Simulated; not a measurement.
# NaBeH3, BLYP: a self-consistent calculation at fixed positions

Program: an electronic-structure code (development build), plane waves with its own PAW datasets. The cell is strained, with displaced atoms. It was generated, and needn't be a real material.

## Input

Lengths are in Å, energies in eV and positions fractional. Keys for the starting density, mixing and convergence are left out.

```yaml
crystal:
  lattice:
    - [3.306605, -0.064749, -0.050204]
    - [-0.064749, 3.32576, -0.050506]
    - [-0.050204, -0.050506, 3.27504]
  atoms:
    - { symbol: Na, position: [0.486277, 0.545883, 0.487725] }
    - { symbol: Be, position: [0.019608, 0.992655, 0.960651] }
    - { symbol: H, position: [0.046866, 0.982433, 0.56263] }
    - { symbol: H, position: [0.455896, 0.023012, 0.982609] }
    - { symbol: H, position: [0.01167, 0.436605, 0.969813] }
kpoints:
  mp_grid: { grid: [5, 5, 6], shift: [0.5, 0.0, 0.5] }
magnetization:
  spin_polarized: false
scf:
  occupations: { method: fermi_dirac }
  lower_state_search: "off"
hamiltonian:
  pseudopotentials: { kind: paw }
  xc: blyp
basis:
  ecutwfc: 420
```

## Result

- Free energy: -1629.9725 eV per cell, -325.9945 eV per atom (its zero depends on the PAW datasets)
- Energy extrapolated to zero smearing: -1629.9725 eV per cell
- Valence electrons: 14
- k-points at the start of the run: 75
- Spin: not polarised

Electrons near each atom are the smooth valence density's integral over a sphere (radii in Å: Na 1.40, Be 1.31, H 0.66). The spheres may overlap, only waves up to 11 Å⁻¹ are summed, and the values aren't ionic charges.

| Atom | Electrons |
|---|---|
| Na 1 | 8.45 |
| Be 2 | 2.48 |
| H 3 | 0.79 |
| H 4 | 0.75 |
| H 5 | 0.74 |

Long-wave Fourier components of the smooth valence density, as its integral over the cell times exp(-iG·r), in electrons:

| h k l | d, Å | Re | Im |
|---|---|---|---|
| 0 1 0 | 3.323 | -5.05 | 1.65 |
| 1 0 0 | 3.304 | -5.38 | -1.25 |
| 0 0 1 | 3.273 | -5.37 | 0.25 |
| 1 -1 0 | 2.391 | 5.21 | 1.92 |
| 0 1 -1 | 2.369 | 5.21 | -2.90 |
| 1 0 -1 | 2.362 | 5.46 | -0.50 |
| 1 1 0 | 2.297 | 5.34 | -1.67 |
| 0 1 1 | 2.296 | 5.35 | -1.33 |
| 1 0 1 | 2.289 | 5.45 | 1.23 |
| 1 -1 -1 | 1.931 | -6.33 | -1.46 |
| 1 -1 1 | 1.930 | -5.88 | -1.95 |
| 1 1 -1 | 1.920 | -6.39 | 1.04 |
| 1 1 1 | 1.843 | -6.17 | 0.52 |
| 0 2 0 | 1.661 | 4.76 | -2.18 |

This state isn't known to be the ground state.
